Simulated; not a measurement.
# Mo2O8Cl2Fe2, PBE: a self-consistent calculation at fixed positions

Program: an electronic-structure code (development build), plane waves with its own PAW datasets. The cell is disordered. It was generated, and needn't be a real material.

## Input

Lengths are in Å, energies in eV and positions fractional. Keys for the starting density, mixing and convergence are left out.

```yaml
crystal:
  lattice:
    - [5.389768, 1.35887, 0.06924]
    - [0.306608, 6.505476, 0.32605]
    - [-0.790565, -1.138295, 7.188735]
  atoms:
    - { symbol: Mo, position: [0.935247, 0.517061, 0.139932] }
    - { symbol: Mo, position: [0.479389, 0.837334, 0.585353] }
    - { symbol: O, position: [0.5163, 0.445235, 0.271553] }
    - { symbol: O, position: [0.432564, 0.762636, 0.947798] }
    - { symbol: O, position: [0.921611, 0.946077, 0.10938] }
    - { symbol: O, position: [0.292087, 0.759788, 0.206346] }
    - { symbol: O, position: [0.546147, 0.461057, 0.787736] }
    - { symbol: O, position: [0.212258, 0.102473, 0.246455] }
    - { symbol: O, position: [0.151569, 0.601938, 0.837919] }
    - { symbol: O, position: [0.993095, 0.779613, 0.527004] }
    - { symbol: Cl, position: [0.73772, 0.115023, 0.410434] }
    - { symbol: Cl, position: [0.934952, 0.434362, 0.563586] }
    - { symbol: Fe, position: [0.463057, 0.169944, 0.986988] }
    - { symbol: Fe, position: [0.956793, 0.091368, 0.793842] }
kpoints:
  mp_grid: { grid: [4, 3, 3], shift: [0.5, 0.5, 0.5] }
magnetization:
  spin_polarized: false
scf:
  occupations: { method: fermi_dirac }
  lower_state_search: "off"
hamiltonian:
  pseudopotentials: { kind: paw }
  xc: pbe
basis:
  ecutwfc: 420
```

## Result

- Free energy: -25525.9692 eV per cell, -1823.2835 eV per atom (its zero depends on the PAW datasets)
- Energy extrapolated to zero smearing: -25525.4112 eV per cell
- Valence electrons: 122
- k-points at the start of the run: 18
- Spin: not polarised

Electrons near each atom are the smooth valence density's integral over a sphere (radii in Å: Mo 1.40, O 0.95, Cl 1.28, Fe 1.40). The spheres may overlap, only waves up to 11 Å⁻¹ are summed, and the values aren't ionic charges.

| Atom | Electrons |
|---|---|
| Mo 1 | 11.68 |
| Mo 2 | 11.73 |
| O 3 | 5.23 |
| O 4 | 5.17 |
| O 5 | 5.20 |
| O 6 | 5.15 |
| O 7 | 5.19 |
| O 8 | 5.20 |
| O 9 | 5.16 |
| O 10 | 5.25 |
| Cl 11 | 5.93 |
| Cl 12 | 5.96 |
| Fe 13 | 14.65 |
| Fe 14 | 14.69 |

Long-wave Fourier components of the smooth valence density, as its integral over the cell times exp(-iG·r), in electrons:

| h k l | d, Å | Re | Im |
|---|---|---|---|
| 0 0 1 | 7.237 | 14.6 | 4.18 |
| 0 1 0 | 6.222 | 9.01 | -0.39 |
| 1 0 0 | 5.291 | 1.39 | -1.15 |
| 0 1 -1 | 4.909 | -0.40 | -19.3 |
| 1 1 0 | 4.737 | 8.70 | -2.23 |
| 0 1 1 | 4.548 | 0.85 | -4.51 |
| 1 0 -1 | 4.498 | -1.52 | -8.60 |
| 1 1 -1 | 4.271 | -4.70 | 0.10 |
| 1 0 1 | 4.075 | -6.74 | -7.24 |
| 1 1 1 | 3.715 | 0.44 | 18.2 |
| 0 0 2 | 3.618 | -1.59 | -5.46 |
| 1 -1 0 | 3.568 | -8.91 | -2.11 |
| 0 1 -2 | 3.239 | -6.91 | 0.10 |
| 1 -1 -1 | 3.233 | 17.2 | -13.1 |

This state isn't known to be the ground state.
